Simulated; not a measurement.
# O2Sm2S, PBE: a self-consistent calculation at fixed positions

Program: an electronic-structure code (development build), plane waves with its own PAW datasets. The cell is a slab in vacuum. It was generated, and needn't be a real material.

## Input

Lengths are in Å, energies in eV and positions fractional. Keys for the starting density, mixing and convergence are left out.

```yaml
crystal:
  lattice:
    - [3.790722, 0.0, 0.0]
    - [1.99136, -3.224392, 0.0]
    - [0.0, 0.0, 16.28625]
  atoms:
    - { symbol: O, position: [0.673116, 0.679716, 0.04416] }
    - { symbol: O, position: [0.286747, 0.310662, 0.366797] }
    - { symbol: Sm, position: [0.706612, 0.66052, 0.307464] }
    - { symbol: Sm, position: [0.333935, 0.36811, 0.098956] }
    - { symbol: S, position: [0.998836, 0.058876, 0.201158] }
kpoints:
  mp_grid: { grid: [6, 6, 1], shift: [0.0, 0.0, 0.0] }
magnetization:
  spin_polarized: false
scf:
  occupations: { method: fermi_dirac }
  lower_state_search: "off"
hamiltonian:
  pseudopotentials: { kind: paw }
  xc: pbe
basis:
  ecutwfc: 420
```

## Result

- Free energy: -18525.0768 eV per cell, -3705.0154 eV per atom (its zero depends on the PAW datasets)
- Energy extrapolated to zero smearing: -18524.3777 eV per cell
- Valence electrons: 50
- k-points at the start of the run: 20
- Spin: not polarised

Electrons near each atom are the smooth valence density's integral over a sphere (radii in Å: O 0.95, Sm 1.40, S 1.32). The spheres may overlap, only waves up to 11 Å⁻¹ are summed, and the values aren't ionic charges.

| Atom | Electrons |
|---|---|
| O 1 | 5.57 |
| O 2 | 5.59 |
| Sm 3 | 13.85 |
| Sm 4 | 13.77 |
| S 5 | 5.56 |

Long-wave Fourier components of the smooth valence density, as its integral over the cell times exp(-iG·r), in electrons:

| h k l | d, Å | Re | Im |
|---|---|---|---|
| 0 0 1 | 16.286 | 10.6 | -35.2 |
| 0 0 2 | 8.143 | -6.20 | -4.49 |
| 0 0 3 | 5.429 | 12.0 | -10.7 |
| 0 0 4 | 4.072 | -8.78 | -19.6 |
| 1 1 0 | 3.310 | -13.1 | -0.23 |
| 0 0 5 | 3.257 | -12.3 | 1.19 |
| 1 1 1 | 3.244 | -0.65 | 12.2 |
| 1 1 -1 | 3.244 | 2.00 | -4.70 |
| 1 0 0 | 3.225 | -7.40 | 0.52 |
| 0 1 0 | 3.224 | -12.2 | -0.21 |
| 1 0 1 | 3.164 | -2.00 | 1.25 |
| 1 0 -1 | 3.164 | -4.71 | -5.88 |
| 0 1 1 | 3.163 | -3.05 | 5.97 |
| 0 1 -1 | 3.163 | -3.40 | -8.79 |

This state isn't known to be the ground state.
